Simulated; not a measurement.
# FeKS2O8, PBE: a self-consistent calculation at fixed positions

Program: an electronic-structure code (development build), plane waves with its own PAW datasets. The cell is a slab in vacuum. It was generated, and needn't be a real material.

## Input

Lengths are in Å, energies in eV and positions fractional. Keys for the starting density, mixing and convergence are left out.

```yaml
crystal:
  lattice:
    - [5.005164, 0.0, 0.0]
    - [0.53842, 7.842691, 0.0]
    - [0.0, 0.0, 20.20483711]
  atoms:
    - { symbol: Fe, position: [0.225164, 0.014044, 0.50232962] }
    - { symbol: K, position: [0.230845, 0.512284, 0.49859478] }
    - { symbol: S, position: [0.762405, 0.814318, 0.57930866] }
    - { symbol: S, position: [0.682672, 0.210919, 0.42069134] }
    - { symbol: O, position: [0.559409, 0.948689, 0.54762692] }
    - { symbol: O, position: [0.884339, 0.067378, 0.4513719] }
    - { symbol: O, position: [0.677854, 0.643472, 0.56908362] }
    - { symbol: O, position: [0.766425, 0.369073, 0.43440616] }
    - { symbol: O, position: [0.342798, 0.834423, 0.43926936] }
    - { symbol: O, position: [0.399435, 0.192424, 0.44709887] }
    - { symbol: O, position: [0.107038, 0.207268, 0.56275626] }
    - { symbol: O, position: [0.057474, 0.844611, 0.55506712] }
kpoints:
  mp_grid: { grid: [4, 3, 1], shift: [0.5, 0.5, 0.0] }
magnetization:
  spin_polarized: false
scf:
  occupations: { method: gaussian, width: 0.0415 }
  lower_state_search: "off"
hamiltonian:
  pseudopotentials: { kind: paw }
  xc: pbe
efield:
  axis: 3
  dipole_correction: true
  amplitude: 0.025
basis:
  ecutwfc: 420
```

## Result

- Free energy: -12350.4516 eV per cell, -1029.2043 eV per atom (its zero depends on the PAW datasets)
- Energy extrapolated to zero smearing: -12350.4385 eV per cell
- Valence electrons: 85
- k-points at the start of the run: 6
- Spin: not polarised

Electrons near each atom are the smooth valence density's integral over a sphere (radii in Å: Fe 1.40, K 1.40, S 1.32, O 0.95). The spheres may overlap, only waves up to 11 Å⁻¹ are summed, and the values aren't ionic charges.

| Atom | Electrons |
|---|---|
| Fe 1 | 16.08 |
| K 2 | 7.80 |
| S 3 | 8.08 |
| S 4 | 8.66 |
| O 5 | 5.80 |
| O 6 | 5.74 |
| O 7 | 5.88 |
| O 8 | 6.03 |
| O 9 | 5.32 |
| O 10 | 5.83 |
| O 11 | 5.30 |
| O 12 | 5.77 |

Long-wave Fourier components of the smooth valence density, as its integral over the cell times exp(-iG·r), in electrons:

| h k l | d, Å | Re | Im |
|---|---|---|---|
| 0 0 1 | 20.205 | -79.5 | 0.38 |
| 0 0 2 | 10.102 | 64.4 | -0.63 |
| 0 1 0 | 7.843 | 23.2 | -2.43 |
| 0 1 1 | 7.311 | -30.7 | 2.96 |
| 0 1 -1 | 7.311 | -13.6 | 1.71 |
| 0 0 3 | 6.735 | -43.7 | 0.67 |
| 0 1 2 | 6.195 | 34.2 | -3.23 |
| 0 1 -2 | 6.195 | 4.36 | -0.91 |
| 0 1 3 | 5.109 | -32.9 | 3.22 |
| 0 1 -3 | 5.109 | 2.51 | 0.13 |
| 0 0 4 | 5.051 | 22.1 | -0.48 |
| 1 0 0 | 4.993 | 0.74 | -9.70 |
| 1 0 1 | 4.848 | -1.14 | 13.8 |
| 1 0 -1 | 4.848 | -0.75 | 8.02 |

This state isn't known to be the ground state.
